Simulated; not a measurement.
# In, a composed functional: a self-consistent calculation at fixed positions

Program: an electronic-structure code (development build), plane waves with its own PAW datasets. The system is an isolated atom, molecule or cluster in a periodic box.

## Input

Lengths are in Å, energies in eV and positions fractional. Keys for the starting density, mixing and convergence are left out.

```yaml
crystal:
  lattice:
    - [9.8745, 0.0, 0.0]
    - [0.0, 10.686186, 0.0]
    - [0.0, 0.0, 11.229917]
  atoms:
    - { symbol: In, position: [0.348761, 0.844839, 0.22328] }
kpoints:
  mp_grid: { grid: [1, 1, 1], shift: [0.0, 0.0, 0.0] }
magnetization:
  spin_polarized: false
scf:
  occupations: { method: fermi_dirac }
  lower_state_search: "off"
hamiltonian:
  pseudopotentials: { kind: paw }
  xc: { exchange: r2scan, correlation: pbesol }
basis:
  ecutwfc: 500
```

## Result

- Free energy: -5617.8349 eV per cell, -5617.8349 eV per atom (its zero depends on the PAW datasets)
- Energy extrapolated to zero smearing: -5617.6998 eV per cell
- Valence electrons: 13
- k-points at the start of the run: 1
- Spin: not polarised

Electrons near each atom are the smooth valence density's integral over a sphere (radii in Å: In 1.40). The spheres may overlap, only waves up to 11 Å⁻¹ are summed, and the values aren't ionic charges.

| Atom | Electrons |
|---|---|
| In 1 | 11.22 |

Long-wave Fourier components of the smooth valence density, as its integral over the cell times exp(-iG·r), in electrons:

| h k l | d, Å | Re | Im |
|---|---|---|---|
| 0 0 1 | 11.230 | 2.06 | -12.2 |
| 0 1 0 | 10.686 | 6.89 | 10.2 |
| 1 0 0 | 9.874 | -7.07 | -9.89 |
| 0 1 1 | 7.741 | 10.6 | -4.86 |
| 0 1 -1 | 7.741 | -8.45 | 8.09 |
| 1 0 1 | 7.415 | -10.4 | 5.07 |
| 1 0 -1 | 7.415 | 8.18 | -8.23 |
| 1 1 0 | 7.252 | 4.00 | -10.8 |
| 1 -1 0 | 7.252 | -11.5 | 0.28 |
| 1 1 1 | 6.092 | -9.56 | -5.51 |
| 1 1 -1 | 6.092 | 10.8 | 2.05 |
| 1 -1 1 | 6.092 | -1.58 | 10.9 |
| 1 -1 -1 | 6.092 | -2.11 | -10.8 |
| 0 0 2 | 5.615 | -10.2 | -3.55 |

This state isn't known to be the ground state.
